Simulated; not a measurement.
# MnO2H2, a composed functional: a self-consistent calculation at fixed positions

Program: an electronic-structure code (development build), plane waves with its own PAW datasets. The cell matches entry 1548809 of the Crystallography Open Database, at 1.042 times its volume per atom.

## Input

Lengths are in Å, energies in eV and positions fractional. Keys for the starting density, mixing and convergence are left out.

```yaml
crystal:
  lattice:
    - [1.647722, 2.853935, 0.0]
    - [-1.647722, 2.853935, 0.0]
    - [0.0, 0.0, 4.542642]
  atoms:
    - { symbol: Mn, position: [0.0, 0.0, 0.0], spin: 4.5 }
    - { symbol: O, position: [0.3333, 0.3334, 0.226] }
    - { symbol: O, position: [0.6667, 0.6666, 0.774] }
    - { symbol: H, position: [0.3333, 0.3334, 0.446] }
    - { symbol: H, position: [0.6667, 0.6666, 0.554] }
kpoints:
  mp_grid: { grid: [4, 4, 2], shift: [0, 0, 0] }
magnetization:
  spin_polarized: true
scf:
  occupations: { method: gaussian, width: 0.0122 }
hamiltonian:
  pseudopotentials: { kind: paw }
  xc: { preset: r2scan0, exx: 0.128 }
basis:
  ecutwfc: 500
```

## Result

The hybrid ran on the mesh above. Its free energy and density were then corrected to a 6×6×4 mesh, by adding the change that an r2SCAN run showed between the two meshes.

- Free energy: -5073.9419 eV per cell, -1014.7884 eV per atom (its zero depends on the PAW datasets)
- Valence electrons: 29
- k-points at the start of the run: 14
- Spin: collinear
- Total spin moment of the cell: about 5.0 μB

Electrons near each atom are the smooth valence density's integral over a sphere (radii in Å: Mn 1.40, O 0.95, H 0.66). The spheres may overlap, only waves up to 11 Å⁻¹ are summed, and the values aren't ionic charges. The spin moments are the program's own, from other spheres that don't overlap.

| Atom | Electrons | Spin moment, μB |
|---|---|---|
| Mn 1 | 14.19 | 4.27 |
| O 2 | 5.89 | 0.04 |
| O 3 | 5.89 | 0.04 |
| H 4 | 0.98 | 0.00 |
| H 5 | 0.98 | 0.00 |

Long-wave Fourier components of the smooth valence density, as its integral over the cell times exp(-iG·r), in electrons:

| h k l | d, Å | Re | Im |
|---|---|---|---|
| 0 0 1 | 4.543 | 12.7 | 0.00 |
| 0 1 0 | 2.854 | 5.18 | 0.00 |
| 1 0 0 | 2.854 | 5.18 | 0.00 |
| 1 1 0 | 2.854 | 5.18 | 0.00 |
| 0 1 1 | 2.417 | 2.02 | 0.00 |
| 0 1 -1 | 2.417 | 15.6 | 0.00 |
| 1 0 1 | 2.417 | 2.01 | 0.00 |
| 1 0 -1 | 2.417 | 15.6 | 0.00 |
| 1 1 1 | 2.417 | 15.6 | 0.00 |
| 1 1 -1 | 2.417 | 2.01 | 0.00 |
| 0 0 2 | 2.271 | 2.17 | 0.00 |
| 0 1 2 | 1.777 | 8.02 | 0.00 |
| 0 1 -2 | 1.777 | 9.97 | 0.00 |
| 1 0 2 | 1.777 | 8.01 | 0.00 |

This state isn't known to be the ground state.
